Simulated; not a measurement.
# Sr2CuO2, ωPBEh: a self-consistent calculation at fixed positions

Program: an electronic-structure code (development build), plane waves with its own PAW datasets. The cell is a known structure type with other elements put in, at an estimated volume. It was generated, and needn't be a real material.

## Input

Lengths are in Å, energies in eV and positions fractional. Keys for the starting density, mixing and convergence are left out.

```yaml
crystal:
  lattice:
    - [0.0, 3.48153557, 0.0]
    - [4.45294491, 0.0, 0.0]
    - [2.22647296, 1.74076828, -5.71137707]
  atoms:
    - { symbol: Sr, position: [0.2869, 0.7869, 0.4262] }
    - { symbol: Sr, position: [0.7131, 0.2131, 0.5738] }
    - { symbol: Cu, position: [0.0, 0.5, 0.0], spin: 1.0 }
    - { symbol: O, position: [0.3578, 0.3578, 0.2844] }
    - { symbol: O, position: [0.6422, 0.6422, 0.7156] }
kpoints:
  mp_grid: { grid: [3, 3, 2], shift: [0, 0, 0] }
magnetization:
  spin_polarized: true
scf:
  occupations: { method: fermi_dirac }
hamiltonian:
  pseudopotentials: { kind: paw }
  xc: wpbeh
basis:
  ecutwfc: 420
```

## Result

The hybrid ran on the mesh above. Its free energy and density were then corrected to a 5×4×3 mesh, by adding the change that a PBE run showed between the two meshes.

- Free energy: -14851.1121 eV per cell, -2970.2224 eV per atom (its zero depends on the PAW datasets)
- Valence electrons: 51
- k-points at the start of the run: 10
- Spin: collinear
- Total spin moment of the cell: about 0.7 μB

Electrons near each atom are the smooth valence density's integral over a sphere (radii in Å: Sr 1.40, Cu 1.40, O 0.95). The spheres may overlap, only waves up to 11 Å⁻¹ are summed, and the values aren't ionic charges. The spin moments are the program's own, from other spheres that don't overlap.

| Atom | Electrons | Spin moment, μB |
|---|---|---|
| Sr 1 | 8.36 | 0.03 |
| Sr 2 | 8.36 | 0.03 |
| Cu 3 | 18.08 | 0.04 |
| O 4 | 5.68 | 0.03 |
| O 5 | 5.68 | 0.03 |

Long-wave Fourier components of the smooth valence density, as its integral over the cell times exp(-iG·r), in electrons:

| h k l | d, Å | Re | Im |
|---|---|---|---|
| 0 0 1 | 5.711 | 1.41 | 0.00 |
| 0 1 0 | 4.149 | -20.1 | 0.00 |
| 0 1 1 | 4.149 | -20.1 | 0.00 |
| 1 0 0 | 3.330 | 6.79 | 0.00 |
| 1 0 1 | 3.330 | 6.79 | 0.00 |
| 0 1 2 | 2.894 | -11.9 | 0.00 |
| 0 1 -1 | 2.894 | -11.9 | 0.00 |
| 0 0 2 | 2.856 | 11.7 | 0.00 |
| 1 -1 0 | 2.743 | -13.7 | 0.00 |
| 1 1 1 | 2.743 | -13.7 | 0.00 |
| 1 0 2 | 2.569 | 25.9 | 0.00 |
| 1 0 -1 | 2.569 | 25.9 | 0.00 |
| 1 1 0 | 2.472 | -8.63 | 0.00 |
| 1 1 2 | 2.472 | -8.64 | 0.00 |

This state isn't known to be the ground state.
